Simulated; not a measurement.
# Co2Ge4, r2SCAN: a self-consistent calculation at fixed positions

Program: an electronic-structure code (development build), plane waves with its own PAW datasets. The cell is a known structure type with other elements put in, at an estimated volume. It was generated, and needn't be a real material.

## Input

Lengths are in Å, energies in eV and positions fractional. Keys for the starting density, mixing and convergence are left out.

```yaml
crystal:
  lattice:
    - [5.25404028, 0.0, 0.0]
    - [0.0, 5.25404028, 0.0]
    - [0.0, 0.0, 3.7018573]
  atoms:
    - { symbol: Co, position: [0.0, 0.0, 0.0] }
    - { symbol: Co, position: [0.5, 0.5, 0.5] }
    - { symbol: Ge, position: [0.3, 0.3, 0.0] }
    - { symbol: Ge, position: [0.2, 0.8, 0.5] }
    - { symbol: Ge, position: [0.7, 0.7, 0.0] }
    - { symbol: Ge, position: [0.8, 0.2, 0.5] }
kpoints:
  mp_grid: { grid: [4, 4, 5], shift: [0.5, 0.5, 0.0] }
magnetization:
  spin_polarized: false
scf:
  occupations: { method: fermi_dirac }
  lower_state_search: "off"
hamiltonian:
  pseudopotentials: { kind: paw }
  xc: r2scan
basis:
  ecutwfc: 500
```

## Result

- Free energy: -27473.6966 eV per cell, -4578.9494 eV per atom (its zero depends on the PAW datasets)
- Energy extrapolated to zero smearing: -27473.6665 eV per cell
- Valence electrons: 90
- k-points at the start of the run: 9
- Spin: not polarised

Electrons near each atom are the smooth valence density's integral over a sphere (radii in Å: Co 1.39, Ge 1.40). The spheres may overlap, only waves up to 11 Å⁻¹ are summed, and the values aren't ionic charges.

| Atom | Electrons |
|---|---|
| Co 1 | 17.33 |
| Co 2 | 17.33 |
| Ge 3 | 13.02 |
| Ge 4 | 13.02 |
| Ge 5 | 13.02 |
| Ge 6 | 13.02 |

Long-wave Fourier components of the smooth valence density, as its integral over the cell times exp(-iG·r), in electrons:

| h k l | d, Å | Re | Im |
|---|---|---|---|
| 1 1 0 | 3.715 | 32.1 | 0.00 |
| 1 -1 0 | 3.715 | 32.1 | 0.00 |
| 0 1 1 | 3.026 | 13.6 | 0.00 |
| 0 1 -1 | 3.026 | 13.6 | 0.00 |
| 1 0 1 | 3.026 | 13.6 | 0.00 |
| 1 0 -1 | 3.026 | 13.6 | 0.00 |
| 0 2 0 | 2.627 | -5.43 | 0.00 |
| 2 0 0 | 2.627 | -5.43 | 0.00 |
| 1 1 1 | 2.622 | -32.0 | 0.00 |
| 1 1 -1 | 2.622 | -32.0 | 0.00 |
| 1 -1 1 | 2.622 | 32.0 | 0.00 |
| 1 -1 -1 | 2.622 | 32.0 | 0.00 |
| 1 2 0 | 2.350 | 18.3 | 0.00 |
| 1 -2 0 | 2.350 | -18.3 | 0.00 |

This state isn't known to be the ground state.
